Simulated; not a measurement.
# K4O6Pb4, r2SCAN: a self-consistent calculation at fixed positions

Program: an electronic-structure code (development build), plane waves with its own PAW datasets. The cell is a slab in vacuum. It was generated, and needn't be a real material.

## Input

Lengths are in Å, energies in eV and positions fractional. Keys for the starting density, mixing and convergence are left out.

```yaml
crystal:
  lattice:
    - [6.962238, 0.0, 0.0]
    - [-2.210339, -6.65843, 0.0]
    - [0.0, 0.0, 12.968257]
  atoms:
    - { symbol: K, position: [0.090562, 0.957233, 0.08543] }
    - { symbol: K, position: [0.833328, 0.202873, 0.266221] }
    - { symbol: K, position: [0.563004, 0.376474, 0.065805] }
    - { symbol: K, position: [0.264009, 0.680191, 0.287378] }
    - { symbol: O, position: [0.462135, 0.039769, 0.190128] }
    - { symbol: O, position: [0.92486, 0.579566, 0.160462] }
    - { symbol: O, position: [0.04581, 0.955694, 0.30241] }
    - { symbol: O, position: [0.841724, 0.157945, 0.045007] }
    - { symbol: O, position: [0.231968, 0.349572, 0.177487] }
    - { symbol: O, position: [0.891815, 0.522786, 0.394581] }
    - { symbol: Pb, position: [0.313632, 0.182842, 0.292221] }
    - { symbol: Pb, position: [0.07483, 0.430739, 0.064493] }
    - { symbol: Pb, position: [0.57163, 0.918044, 0.061898] }
    - { symbol: Pb, position: [0.799096, 0.683219, 0.281883] }
kpoints:
  mp_grid: { grid: [3, 3, 1], shift: [0.0, 0.5, 0.0] }
magnetization:
  spin_polarized: false
scf:
  occupations: { method: fermi_dirac, width: 0.0537 }
  lower_state_search: "off"
hamiltonian:
  pseudopotentials: { kind: paw }
  xc: r2scan
basis:
  ecutwfc: 500
```

## Result

- Free energy: -57264.3731 eV per cell, -4090.3124 eV per atom (its zero depends on the PAW datasets)
- Energy extrapolated to zero smearing: -57264.3727 eV per cell
- Valence electrons: 128
- k-points at the start of the run: 5
- Spin: not polarised

Electrons near each atom are the smooth valence density's integral over a sphere (radii in Å: K 1.40, O 0.95, Pb 1.40). The spheres may overlap, only waves up to 11 Å⁻¹ are summed, and the values aren't ionic charges.

| Atom | Electrons |
|---|---|
| K 1 | 7.90 |
| K 2 | 7.91 |
| K 3 | 7.88 |
| K 4 | 7.88 |
| O 5 | 5.71 |
| O 6 | 5.75 |
| O 7 | 5.72 |
| O 8 | 5.70 |
| O 9 | 5.78 |
| O 10 | 5.53 |
| Pb 11 | 12.31 |
| Pb 12 | 12.35 |
| Pb 13 | 12.12 |
| Pb 14 | 12.28 |

Long-wave Fourier components of the smooth valence density, as its integral over the cell times exp(-iG·r), in electrons:

| h k l | d, Å | Re | Im |
|---|---|---|---|
| 0 0 1 | 12.968 | 37.7 | -88.3 |
| 0 1 0 | 6.658 | 0.34 | -8.64 |
| 1 0 0 | 6.608 | 15.2 | 0.54 |
| 0 0 2 | 6.484 | -18.5 | -21.4 |
| 0 1 1 | 5.923 | 1.14 | -9.92 |
| 0 1 -1 | 5.923 | 8.52 | -8.53 |
| 1 0 1 | 5.888 | -5.59 | -9.99 |
| 1 0 -1 | 5.888 | 1.20 | 12.5 |
| 1 -1 0 | 5.667 | -6.38 | -6.29 |
| 1 -1 1 | 5.193 | -21.4 | 14.8 |
| 1 -1 -1 | 5.193 | 2.32 | 16.8 |
| 0 1 2 | 4.645 | -10.3 | -6.26 |
| 0 1 -2 | 4.645 | 5.53 | -1.16 |
| 1 0 2 | 4.628 | -4.48 | 12.2 |

This state isn't known to be the ground state.
